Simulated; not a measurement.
# SnLuPd2S, r2SCAN: a self-consistent calculation at fixed positions

Program: an electronic-structure code (development build), plane waves with its own PAW datasets. The cell is a crystal's, with a point defect. It was generated, and needn't be a real material.

## Input

Lengths are in Å, energies in eV and positions fractional. Keys for the starting density, mixing and convergence are left out.

```yaml
crystal:
  lattice:
    - [-0.040609, 3.552414, 3.65388]
    - [3.641136, -0.020489, 3.633761]
    - [3.671286, 3.562444, -0.050639]
  atoms:
    - { symbol: Sn, position: [0.526314, 0.510329, 0.438069] }
    - { symbol: Lu, position: [0.93616, 0.037074, 0.049891] }
    - { symbol: Pd, position: [0.26299, 0.195846, 0.293959] }
    - { symbol: Pd, position: [0.728047, 0.748818, 0.756251] }
    - { symbol: S, position: [0.181481, 0.596899, 0.849851] }
kpoints:
  mp_grid: { grid: [4, 4, 4], shift: [0.0, 0.5, 0.0] }
magnetization:
  spin_polarized: false
scf:
  occupations: { method: fermi_dirac, width: 0.0354 }
  lower_state_search: "off"
hamiltonian:
  pseudopotentials: { kind: paw }
  xc: r2scan
basis:
  ecutwfc: 500
```

## Result

- Free energy: -35660.8330 eV per cell, -7132.1666 eV per atom (its zero depends on the PAW datasets)
- Energy extrapolated to zero smearing: -35660.8290 eV per cell
- Valence electrons: 81
- k-points at the start of the run: 32
- Spin: not polarised

Electrons near each atom are the smooth valence density's integral over a sphere (radii in Å: Sn 1.40, Lu 1.40, Pd 1.40, S 1.32). The spheres may overlap, only waves up to 11 Å⁻¹ are summed, and the values aren't ionic charges.

| Atom | Electrons |
|---|---|
| Sn 1 | 12.59 |
| Lu 2 | 22.88 |
| Pd 3 | 17.44 |
| Pd 4 | 17.40 |
| S 5 | 6.08 |

Long-wave Fourier components of the smooth valence density, as its integral over the cell times exp(-iG·r), in electrons:

| h k l | d, Å | Re | Im |
|---|---|---|---|
| 0 0 1 | 4.234 | 8.56 | -6.46 |
| 1 0 0 | 4.218 | 6.82 | 5.94 |
| 0 1 0 | 4.189 | 10.7 | -0.91 |
| 1 1 1 | 4.157 | 8.75 | -1.64 |
| 0 1 1 | 3.676 | -4.77 | -8.38 |
| 1 1 0 | 3.668 | 2.42 | -0.92 |
| 1 0 1 | 3.568 | 5.57 | 6.39 |
| 1 0 -1 | 2.622 | 37.3 | 8.38 |
| 1 2 1 | 2.572 | 41.4 | -2.58 |
| 0 1 -1 | 2.568 | 40.3 | 6.58 |
| 1 -1 0 | 2.564 | 37.1 | 6.55 |
| 1 1 2 | 2.556 | 37.7 | -5.69 |
| 2 1 1 | 2.547 | 42.6 | 7.11 |
| 1 1 -1 | 2.223 | 11.5 | 11.4 |

This state isn't known to be the ground state.
